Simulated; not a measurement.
# La2Fe2As2O2, PBE with spin-orbit coupling: a self-consistent calculation at fixed positions

Program: an electronic-structure code (development build), plane waves with its own PAW datasets. The cell matches entry 4107570 of the Crystallography Open Database, at 1.005 times its volume per atom.

## Input

Lengths are in Å, energies in eV and positions fractional. Keys for the starting density, mixing and convergence are left out.

```yaml
crystal:
  lattice:
    - [4.042432, 0.0, 0.0]
    - [0.0, 4.042432, 0.0]
    - [0.0, 0.0, 8.756283]
  atoms:
    - { symbol: La, position: [0.25, 0.25, 0.14154] }
    - { symbol: La, position: [0.75, 0.75, 0.85846] }
    - { symbol: Fe, position: [0.75, 0.25, 0.5], spin: 4, spin_axis: [0.44721, 0.0, 0.89443] }
    - { symbol: Fe, position: [0.25, 0.75, 0.5], spin: 4, spin_axis: [0.44721, 0.0, -0.89443] }
    - { symbol: As, position: [0.25, 0.25, 0.6512] }
    - { symbol: As, position: [0.75, 0.75, 0.3488] }
    - { symbol: O, position: [0.75, 0.25, 0.0] }
    - { symbol: O, position: [0.25, 0.75, 0.0] }
kpoints:
  mp_grid: { grid: [5, 5, 2], shift: [0.5, 0.5, 0.5] }
magnetization:
  noncollinear: true
  spin_orbit: true
scf:
  occupations: { method: cold, width: 0.0714 }
hamiltonian:
  pseudopotentials: { kind: paw_fr }
  xc: pbe
basis:
  ecutwfc: 420
```

## Result

- Free energy: -32329.0232 eV per cell, -4041.1279 eV per atom (its zero depends on the PAW datasets)
- Energy extrapolated to zero smearing: -32329.0216 eV per cell
- Valence electrons: 96
- k-points at the start of the run: 13
- Spin: spinor wavefunctions
- Total spin moment of the cell: about (0.0, 0.0, 0.0) μB

Electrons near each atom are the smooth valence density's integral over a sphere (radii in Å: La 1.40, Fe 1.40, As 1.40, O 0.95). The spheres may overlap, only waves up to 11 Å⁻¹ are summed, and the values aren't ionic charges. The spin moments are the program's own, under a smooth weight round each atom that overlaps its neighbours', so an atom can show some of a neighbour's spin and they needn't add up to the total.

| Atom | Electrons | Spin moment (x, y, z), μB |
|---|---|---|
| La 1 | 8.30 | 0.00, 0.00, 0.00 |
| La 2 | 8.30 | 0.00, 0.00, 0.00 |
| Fe 3 | 15.71 | 0.00, 0.00, 1.89 |
| Fe 4 | 15.71 | 0.00, 0.00, -1.89 |
| As 5 | 14.32 | 0.00, 0.00, 0.00 |
| As 6 | 14.32 | 0.00, 0.00, 0.00 |
| O 7 | 5.71 | 0.00, 0.00, -0.01 |
| O 8 | 5.71 | 0.00, 0.00, 0.01 |

Long-wave Fourier components of the smooth valence density, as its integral over the cell times exp(-iG·r), in electrons:

| h k l | d, Å | Re | Im |
|---|---|---|---|
| 0 0 1 | 8.756 | -23.4 | 0.00 |
| 0 0 2 | 4.378 | 27.1 | 0.00 |
| 0 1 1 | 3.670 | 10.0 | 0.00 |
| 0 1 -1 | 3.670 | -10.0 | 0.00 |
| 1 0 1 | 3.670 | 10.0 | 0.00 |
| 1 0 -1 | 3.670 | -10.0 | 0.00 |
| 0 1 2 | 2.970 | -26.7 | 0.00 |
| 0 1 -2 | 2.970 | 26.7 | 0.00 |
| 1 0 2 | 2.970 | -26.7 | 0.00 |
| 1 0 -2 | 2.970 | 26.7 | 0.00 |
| 0 0 3 | 2.919 | -1.40 | 0.00 |
| 1 1 0 | 2.858 | 4.08 | 0.00 |
| 1 -1 0 | 2.858 | -4.08 | 0.00 |
| 1 1 1 | 2.717 | -6.35 | 0.00 |

This state isn't known to be the ground state.
